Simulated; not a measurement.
# Y4H8, a composed functional: a self-consistent calculation at fixed positions

Program: an electronic-structure code (development build), plane waves with its own PAW datasets. The cell is a known structure type with other elements put in, at an estimated volume. It was generated, and needn't be a real material. It carries a charge of -1 e.

## Input

Lengths are in Å, energies in eV and positions fractional. Keys for the starting density, mixing and convergence are left out.

```yaml
crystal:
  lattice:
    - [6.140132, 0.0, 0.0]
    - [0.0, 3.685104, 0.0]
    - [0.0, 0.0, 6.970766]
  atoms:
    - { symbol: "Y", position: [0.2606, 0.25, 0.8906] }
    - { symbol: "Y", position: [0.2394, 0.75, 0.3906] }
    - { symbol: "Y", position: [0.7606, 0.25, 0.6094] }
    - { symbol: "Y", position: [0.7394, 0.75, 0.1094] }
    - { symbol: H, position: [0.63, 0.25, 0.96] }
    - { symbol: H, position: [0.87, 0.75, 0.46] }
    - { symbol: H, position: [0.13, 0.25, 0.54] }
    - { symbol: H, position: [0.37, 0.75, 0.04] }
    - { symbol: H, position: [0.98, 0.25, 0.16] }
    - { symbol: H, position: [0.52, 0.75, 0.66] }
    - { symbol: H, position: [0.48, 0.25, 0.34] }
    - { symbol: H, position: [0.02, 0.75, 0.84] }
kpoints:
  mp_grid: { grid: [3, 5, 3], shift: [0.0, 0.5, 0.5] }
magnetization:
  spin_polarized: false
scf:
  occupations: { method: fermi_dirac, width: 0.0297 }
  lower_state_search: "off"
hamiltonian:
  pseudopotentials: { kind: paw }
  xc: { exchange: r2scan, correlation: pbesol }
total_charge: -1
basis:
  ecutwfc: 500
```

## Result

- Free energy: -15592.7385 eV per cell, -1299.3949 eV per atom (its zero depends on the PAW datasets)
- Energy extrapolated to zero smearing: -15592.7277 eV per cell
- Valence electrons: 53
- k-points at the start of the run: 12
- Spin: not polarised

Electrons near each atom are the smooth valence density's integral over a sphere (radii in Å: Y 1.40, H 0.66). The spheres may overlap, only waves up to 11 Å⁻¹ are summed, and the values aren't ionic charges.

| Atom | Electrons |
|---|---|
| Y 1 | 8.88 |
| Y 2 | 8.88 |
| Y 3 | 8.88 |
| Y 4 | 8.88 |
| H 5 | 0.69 |
| H 6 | 0.69 |
| H 7 | 0.69 |
| H 8 | 0.69 |
| H 9 | 0.63 |
| H 10 | 0.63 |
| H 11 | 0.63 |
| H 12 | 0.63 |

Long-wave Fourier components of the smooth valence density, as the integral over the cell of the density times exp(-iG·r), in electrons:

| h k l | d, Å | Re | Im |
|---|---|---|---|
| 1 0 1 | 4.608 | -1.99 | 0.00 |
| 1 0 -1 | 4.608 | -1.99 | 0.00 |
| 0 0 2 | 3.485 | 6.58 | 0.00 |
| 0 1 1 | 3.258 | 12.7 | 0.00 |
| 0 1 -1 | 3.258 | -12.7 | 0.00 |
| 2 0 0 | 3.070 | -18.3 | 0.00 |
| 1 0 2 | 3.031 | 20.0 | 0.00 |
| 1 0 -2 | 3.031 | -20.0 | 0.00 |
| 1 1 1 | 2.878 | -13.0 | 0.00 |
| 1 1 -1 | 2.878 | -13.0 | 0.00 |
| 1 -1 1 | 2.878 | 13.0 | 0.00 |
| 1 -1 -1 | 2.878 | 13.0 | 0.00 |
| 2 0 1 | 2.810 | -0.32 | 0.00 |
| 2 0 -1 | 2.810 | 0.32 | 0.00 |

This state isn't known to be the ground state.
